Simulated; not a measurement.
# Au2InLu, HSE06 with spin-orbit coupling: a self-consistent calculation at fixed positions

Program: an electronic-structure code (development build), plane waves with its own PAW datasets. The cell is strained, with displaced atoms. It was generated, and needn't be a real material.

## Input

Lengths are in Å, energies in eV and positions fractional. Keys for the starting density, mixing and convergence are left out.

```yaml
crystal:
  lattice:
    - [-2.0e-06, 3.32826, 3.335769]
    - [3.345399, -0.002831, 3.338598]
    - [3.347434, 3.333123, -0.004866]
  atoms:
    - { symbol: Au, position: [0.265104, 0.224222, 0.228938] }
    - { symbol: Au, position: [0.758157, 0.744642, 0.744727] }
    - { symbol: In, position: [0.057369, 0.030354, 0.95846] }
    - { symbol: Lu, position: [0.509761, 0.460583, 0.513175] }
kpoints:
  mp_grid: { grid: [3, 3, 3], shift: [0, 0, 0] }
magnetization:
  noncollinear: true
  spin_orbit: true
scf:
  occupations: { method: gaussian, width: 0.2694 }
hamiltonian:
  pseudopotentials: { kind: paw_fr }
  xc: hse06
basis:
  ecutwfc: 420
```

## Result

The hybrid ran on the mesh above. Its free energy and density were then corrected to a 5×5×5 mesh, by adding the change that a PBE run showed between the two meshes.

- Free energy: -46666.8156 eV per cell, -11666.7039 eV per atom (its zero depends on the PAW datasets)
- Valence electrons: 76
- k-points at the start of the run: 14
- Spin: spinor wavefunctions, with every site's spin moment under 0.01 μB

Electrons near each atom are the smooth valence density's integral over a sphere (radii in Å: Au 1.40, In 1.40, Lu 1.40). The spheres may overlap, only waves up to 11 Å⁻¹ are summed, and the values aren't ionic charges.

| Atom | Electrons |
|---|---|
| Au 1 | 18.08 |
| Au 2 | 18.07 |
| In 3 | 11.67 |
| Lu 4 | 23.03 |

Long-wave Fourier components of the smooth valence density, as its integral over the cell times exp(-iG·r), in electrons:

| h k l | d, Å | Re | Im |
|---|---|---|---|
| 0 0 1 | 3.861 | -9.20 | 4.10 |
| 0 1 0 | 3.857 | -8.12 | -6.34 |
| 1 1 1 | 3.853 | -13.2 | -4.91 |
| 1 0 0 | 3.853 | -11.5 | -1.98 |
| 0 1 1 | 3.346 | 1.17 | -1.01 |
| 1 1 0 | 3.340 | -0.67 | -1.57 |
| 1 0 1 | 3.332 | 0.65 | -3.71 |
| 1 0 -1 | 2.365 | 37.1 | -5.91 |
| 1 2 1 | 2.363 | 36.3 | 5.93 |
| 1 1 2 | 2.362 | 38.0 | 3.52 |
| 0 1 -1 | 2.361 | 37.1 | 2.41 |
| 1 -1 0 | 2.361 | 37.3 | -8.45 |
| 2 1 1 | 2.356 | 37.1 | -2.30 |
| 0 1 2 | 2.018 | -10.3 | -0.09 |

This state isn't known to be the ground state.
